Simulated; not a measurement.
# Ni2Te2, PBE: a self-consistent calculation at fixed positions

Program: an electronic-structure code (development build), plane waves with its own PAW datasets. The cell is strained, with displaced atoms. It was generated, and needn't be a real material.

## Input

Lengths are in Å, energies in eV and positions fractional. Keys for the starting density, mixing and convergence are left out.

```yaml
crystal:
  lattice:
    - [2.050589, 3.52099, -0.019664]
    - [-1.940313, 3.457321, -0.08431]
    - [0.087266, -0.081033, 5.366003]
  atoms:
    - { symbol: Ni, position: [0.011904, 0.972212, 0.987019] }
    - { symbol: Ni, position: [0.966409, 0.957905, 0.491185] }
    - { symbol: Te, position: [0.300224, 0.289192, 0.208694] }
    - { symbol: Te, position: [0.711781, 0.681016, 0.728887] }
kpoints:
  mp_grid: { grid: [5, 5, 4], shift: [0.0, 0.5, 0.5] }
magnetization:
  spin_polarized: false
scf:
  occupations: { method: fermi_dirac }
  lower_state_search: "off"
hamiltonian:
  pseudopotentials: { kind: paw }
  xc: pbe
basis:
  ecutwfc: 420
```

## Result

- Free energy: -25639.4137 eV per cell, -6409.8534 eV per atom (its zero depends on the PAW datasets)
- Energy extrapolated to zero smearing: -25639.3776 eV per cell
- Valence electrons: 68
- k-points at the start of the run: 50
- Spin: not polarised

Electrons near each atom are the smooth valence density's integral over a sphere (radii in Å: Ni 1.38, Te 1.40). The spheres may overlap, only waves up to 11 Å⁻¹ are summed, and the values aren't ionic charges.

| Atom | Electrons |
|---|---|
| Ni 1 | 17.85 |
| Ni 2 | 17.77 |
| Te 3 | 14.17 |
| Te 4 | 14.22 |

Long-wave Fourier components of the smooth valence density, as its integral over the cell times exp(-iG·r), in electrons:

| h k l | d, Å | Re | Im |
|---|---|---|---|
| 0 0 1 | 5.362 | 1.60 | 0.76 |
| 1 0 0 | 3.511 | 23.0 | 2.20 |
| 1 1 0 | 3.487 | 10.3 | 7.19 |
| 0 1 0 | 3.414 | 21.2 | 5.65 |
| 1 1 -1 | 2.965 | -10.3 | -3.72 |
| 1 0 1 | 2.956 | -17.3 | -6.33 |
| 0 1 -1 | 2.938 | 17.1 | -3.30 |
| 1 0 -1 | 2.919 | 16.7 | -8.20 |
| 1 1 1 | 2.883 | 10.8 | -2.03 |
| 0 1 1 | 2.825 | -16.1 | -5.69 |
| 0 0 2 | 2.681 | 10.0 | -2.92 |
| 1 1 -2 | 2.158 | 30.6 | 0.14 |
| 0 1 -2 | 2.155 | 27.8 | 0.14 |
| 1 0 2 | 2.145 | 23.4 | 5.15 |

This state isn't known to be the ground state.
